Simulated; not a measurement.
# O6Co2Ba, r2SCAN: a self-consistent calculation at fixed positions

Program: an electronic-structure code (development build), plane waves with its own PAW datasets. The cell is a crystal's, with a point defect. It was generated, and needn't be a real material.

## Input

Lengths are in Å, energies in eV and positions fractional. Keys for the starting density, mixing and convergence are left out.

```yaml
crystal:
  lattice:
    - [2.785873, 5.077768, 0.096832]
    - [-2.709863, 5.033883, -0.036442]
    - [0.112191, 0.029351, 4.479427]
  atoms:
    - { symbol: O, position: [0.310411, 0.848253, 0.500307] }
    - { symbol: O, position: [0.857642, 0.843489, 0.509775] }
    - { symbol: O, position: [0.857185, 0.294764, 0.512843] }
    - { symbol: Co, position: [0.981466, 0.002421, 0.265804] }
    - { symbol: Co, position: [0.001718, 0.00081, 0.74805] }
    - { symbol: Ba, position: [0.6521, 0.683832, 0.992173] }
    - { symbol: O, position: [0.724469, 0.135729, 0.990315] }
    - { symbol: O, position: [0.141051, 0.160266, 0.003724] }
    - { symbol: O, position: [0.143925, 0.686601, 0.023947] }
kpoints:
  mp_grid: { grid: [4, 4, 4], shift: [0.5, 0.5, 0.0] }
magnetization:
  spin_polarized: false
scf:
  occupations: { method: fermi_dirac, width: 0.0489 }
  lower_state_search: "off"
hamiltonian:
  pseudopotentials: { kind: paw }
  xc: r2scan
basis:
  ecutwfc: 500
```

## Result

- Free energy: -19633.0211 eV per cell, -2181.4468 eV per atom (its zero depends on the PAW datasets)
- Energy extrapolated to zero smearing: -19632.9607 eV per cell
- Valence electrons: 80
- k-points at the start of the run: 32
- Spin: not polarised

Electrons near each atom are the smooth valence density's integral over a sphere (radii in Å: O 0.95, Co 1.39, Ba 1.40). The spheres may overlap, only waves up to 11 Å⁻¹ are summed, and the values aren't ionic charges.

| Atom | Electrons |
|---|---|
| O 1 | 5.59 |
| O 2 | 5.61 |
| O 3 | 5.66 |
| Co 4 | 18.85 |
| Co 5 | 19.02 |
| Ba 6 | 7.33 |
| O 7 | 5.73 |
| O 8 | 5.56 |
| O 9 | 5.56 |

Long-wave Fourier components of the smooth valence density, as its integral over the cell times exp(-iG·r), in electrons:

| h k l | d, Å | Re | Im |
|---|---|---|---|
| 1 1 0 | 5.055 | 35.0 | -4.27 |
| 1 0 0 | 4.855 | 36.3 | 6.82 |
| 0 1 0 | 4.795 | 35.6 | 5.37 |
| 0 0 1 | 4.475 | 4.17 | 0.52 |
| 1 0 1 | 3.374 | -2.80 | -2.53 |
| 1 1 1 | 3.371 | -1.63 | 2.87 |
| 0 1 -1 | 3.334 | -3.89 | -3.17 |
| 1 1 -1 | 3.331 | -5.63 | 2.83 |
| 1 0 -1 | 3.213 | -2.69 | -2.42 |
| 0 1 1 | 3.212 | -2.61 | -2.36 |
| 2 1 0 | 2.892 | 19.6 | 4.37 |
| 1 2 0 | 2.853 | 19.1 | -0.47 |
| 1 -1 0 | 2.745 | 19.1 | 3.92 |
| 2 2 0 | 2.527 | 9.20 | 3.98 |

This state isn't known to be the ground state.
